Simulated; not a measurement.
# Co2Mn2S4, a composed functional: a self-consistent calculation at fixed positions

Program: an electronic-structure code (development build), plane waves with its own PAW datasets. The cell is a known structure type with other elements put in, at an estimated volume. It was generated, and needn't be a real material.

## Input

Lengths are in Å, energies in eV and positions fractional. Keys for the starting density, mixing and convergence are left out.

```yaml
crystal:
  lattice:
    - [0.0, 5.28636454, 0.0]
    - [5.28636454, 0.0, 0.0]
    - [2.64318227, 2.64318227, -5.17575329]
  atoms:
    - { symbol: Co, position: [0.0, 0.0, 0.0] }
    - { symbol: Co, position: [0.75, 0.25, 0.5] }
    - { symbol: Mn, position: [0.5, 0.5, 0.0] }
    - { symbol: Mn, position: [0.25, 0.75, 0.5] }
    - { symbol: S, position: [0.375, 0.393, 0.75] }
    - { symbol: S, position: [0.607, 0.125, 0.25] }
    - { symbol: S, position: [0.875, 0.857, 0.75] }
    - { symbol: S, position: [0.143, 0.625, 0.25] }
kpoints:
  mp_grid: { grid: [4, 4, 4], shift: [0.0, 0.0, 0.0] }
magnetization:
  spin_polarized: false
scf:
  occupations: { method: fermi_dirac }
  lower_state_search: "off"
hamiltonian:
  pseudopotentials: { kind: paw }
  xc: { exchange: { rpw86: 0.73, b88: 0.27 }, correlation: vwn5 }
basis:
  ecutwfc: 420
```

## Result

- Free energy: -21968.3065 eV per cell, -2746.0383 eV per atom (its zero depends on the PAW datasets)
- Energy extrapolated to zero smearing: -21968.1317 eV per cell
- Valence electrons: 88
- k-points at the start of the run: 13
- Spin: not polarised

Electrons near each atom are the smooth valence density's integral over a sphere (radii in Å: Co 1.39, Mn 1.40, S 1.32). The spheres may overlap, only waves up to 11 Å⁻¹ are summed, and the values aren't ionic charges.

| Atom | Electrons |
|---|---|
| Co 1 | 16.60 |
| Co 2 | 16.60 |
| Mn 3 | 14.94 |
| Mn 4 | 14.94 |
| S 5 | 5.58 |
| S 6 | 5.58 |
| S 7 | 5.58 |
| S 8 | 5.58 |

Long-wave Fourier components of the smooth valence density, as its integral over the cell times exp(-iG·r), in electrons:

| h k l | d, Å | Re | Im |
|---|---|---|---|
| 0 1 0 | 4.708 | 1.45 | -1.45 |
| 0 1 1 | 4.708 | 1.45 | 1.45 |
| 1 0 0 | 4.708 | 1.45 | 1.45 |
| 1 0 1 | 4.708 | 1.45 | -1.45 |
| 1 1 0 | 3.030 | 46.3 | 10.7 |
| 1 1 2 | 3.030 | 46.3 | -10.7 |
| 1 -1 1 | 3.030 | 46.3 | 10.7 |
| 1 -1 -1 | 3.030 | 46.3 | -10.7 |
| 0 1 2 | 2.889 | 2.58 | -2.58 |
| 0 1 -1 | 2.889 | 2.58 | 2.58 |
| 1 0 2 | 2.889 | 2.58 | 2.58 |
| 1 0 -1 | 2.889 | 2.58 | -2.58 |
| 0 2 1 | 2.643 | 34.6 | 0.00 |
| 2 0 1 | 2.643 | 34.6 | 0.00 |

This state isn't known to be the ground state.
